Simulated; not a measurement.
# Y2CuO4, PBE: a self-consistent calculation at fixed positions

Program: an electronic-structure code (development build), plane waves with its own PAW datasets. The cell is a known structure type with other elements put in, then strained and with its atoms displaced. It was generated, and needn't be a real material.

## Input

Lengths are in Å, energies in eV and positions fractional. Keys for the starting density, mixing and convergence are left out.

```yaml
crystal:
  lattice:
    - [-0.054405, 3.704185, -0.078866]
    - [3.726388, -0.054405, 0.05835]
    - [1.747492, 1.944507, -5.526773]
  atoms:
    - { symbol: "Y", position: [0.324523, 0.33659, 0.286431] }
    - { symbol: "Y", position: [0.638241, 0.667777, 0.694086] }
    - { symbol: Cu, position: [0.002699, 0.014578, 0.001172] }
    - { symbol: O, position: [0.745894, 0.275373, 0.464582] }
    - { symbol: O, position: [0.253478, 0.705293, 0.510132] }
    - { symbol: O, position: [0.49581, 0.968285, 0.015871] }
    - { symbol: O, position: [0.992183, 0.510711, 0.990941] }
kpoints:
  mp_grid: { grid: [5, 5, 3], shift: [0.0, 0.5, 0.5] }
magnetization:
  spin_polarized: false
scf:
  occupations: { method: fermi_dirac }
  lower_state_search: "off"
hamiltonian:
  pseudopotentials: { kind: paw }
  xc: pbe
basis:
  ecutwfc: 420
```

## Result

- Free energy: -16599.4839 eV per cell, -2371.3548 eV per atom (its zero depends on the PAW datasets)
- Energy extrapolated to zero smearing: -16599.4757 eV per cell
- Valence electrons: 65
- k-points at the start of the run: 38
- Spin: not polarised

Electrons near each atom are the smooth valence density's integral over a sphere (radii in Å: Y 1.40, Cu 1.40, O 0.95). The spheres may overlap, only waves up to 11 Å⁻¹ are summed, and the values aren't ionic charges.

| Atom | Electrons |
|---|---|
| Y 1 | 9.41 |
| Y 2 | 9.29 |
| Cu 3 | 19.80 |
| O 4 | 5.85 |
| O 5 | 5.84 |
| O 6 | 5.78 |
| O 7 | 5.78 |

Long-wave Fourier components of the smooth valence density, as its integral over the cell times exp(-iG·r), in electrons:

| h k l | d, Å | Re | Im |
|---|---|---|---|
| 0 0 1 | 5.511 | 12.4 | -1.57 |
| 0 1 0 | 3.561 | 6.66 | -0.15 |
| 1 0 1 | 3.554 | 9.13 | -0.76 |
| 0 1 1 | 3.495 | 7.47 | -1.28 |
| 1 0 0 | 3.464 | 8.30 | -0.98 |
| 0 0 2 | 2.755 | 22.5 | -0.23 |
| 1 0 2 | 2.664 | 19.4 | 2.56 |
| 1 -1 0 | 2.663 | 6.31 | 2.95 |
| 0 1 -1 | 2.656 | 25.3 | -0.14 |
| 1 1 1 | 2.588 | 5.75 | -1.99 |
| 0 1 2 | 2.576 | 21.7 | -0.62 |
| 1 0 -1 | 2.554 | 20.7 | -0.15 |
| 1 -1 1 | 2.448 | 10.1 | 0.86 |
| 1 1 2 | 2.350 | 11.7 | -0.61 |

This state isn't known to be the ground state.
